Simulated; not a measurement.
# Gd2O2S4Nd2, r2SCAN: a self-consistent calculation at fixed positions

Program: an electronic-structure code (development build), plane waves with its own PAW datasets. The cell is a known structure type with other elements put in, at an estimated volume. It was generated, and needn't be a real material.

## Input

Lengths are in Å, energies in eV and positions fractional. Keys for the starting density, mixing and convergence are left out.

```yaml
crystal:
  lattice:
    - [0.0, 0.0, 3.8639]
    - [0.028995, -8.306805, 0.0]
    - [6.016945, 0.0, 1.93195]
  atoms:
    - { symbol: Gd, position: [0.5, 0.5, 0.0] }
    - { symbol: Gd, position: [0.0, 0.0, 0.0] }
    - { symbol: O, position: [0.834, 0.939, 0.332] }
    - { symbol: O, position: [0.166, 0.061, 0.668] }
    - { symbol: S, position: [0.5444, 0.8014, 0.9112] }
    - { symbol: S, position: [0.4556, 0.1986, 0.0888] }
    - { symbol: Nd, position: [0.26579, 0.79306, 0.46842] }
    - { symbol: Nd, position: [0.73421, 0.20694, 0.53158] }
    - { symbol: S, position: [0.8634, 0.5303, 0.2732] }
    - { symbol: S, position: [0.1366, 0.4697, 0.7268] }
kpoints:
  mp_grid: { grid: [5, 2, 3], shift: [0.0, 0.5, 0.0] }
magnetization:
  spin_polarized: false
scf:
  occupations: { method: fermi_dirac }
  lower_state_search: standard
hamiltonian:
  pseudopotentials: { kind: paw }
  xc: r2scan
basis:
  ecutwfc: 500
```

## Result

- Free energy: -38141.4378 eV per cell, -3814.1438 eV per atom (its zero depends on the PAW datasets)
- Energy extrapolated to zero smearing: -38140.9681 eV per cell
- Valence electrons: 100
- k-points at the start of the run: 15
- Spin: not polarised

Electrons near each atom are the smooth valence density's integral over a sphere (radii in Å: Gd 1.40, O 0.95, S 1.32, Nd 1.40). The spheres may overlap, only waves up to 11 Å⁻¹ are summed, and the values aren't ionic charges.

| Atom | Electrons |
|---|---|
| Gd 1 | 16.15 |
| Gd 2 | 16.31 |
| O 3 | 5.74 |
| O 4 | 5.74 |
| S 5 | 5.54 |
| S 6 | 5.54 |
| Nd 7 | 11.38 |
| Nd 8 | 11.38 |
| S 9 | 5.48 |
| S 10 | 5.48 |

Long-wave Fourier components of the smooth valence density, as its integral over the cell times exp(-iG·r), in electrons:

| h k l | d, Å | Re | Im |
|---|---|---|---|
| 0 1 0 | 8.307 | 10.1 | 0.00 |
| 0 0 1 | 6.017 | 10.3 | 0.00 |
| 0 1 1 | 4.881 | -2.00 | 0.00 |
| 0 1 -1 | 4.865 | -11.1 | 0.00 |
| 0 2 0 | 4.153 | 19.7 | 0.00 |
| 1 0 0 | 3.679 | 1.34 | 0.00 |
| 1 0 1 | 3.679 | 1.33 | 0.00 |
| 0 2 1 | 3.424 | 30.0 | 0.00 |
| 0 2 -1 | 3.413 | 24.2 | 0.00 |
| 1 1 1 | 3.365 | 12.5 | 0.00 |
| 1 -1 0 | 3.365 | 12.5 | 0.00 |
| 1 1 0 | 3.362 | 29.5 | 0.00 |
| 1 -1 1 | 3.362 | 29.5 | 0.00 |
| 0 0 2 | 3.009 | 25.7 | 0.00 |

This state isn't known to be the ground state.
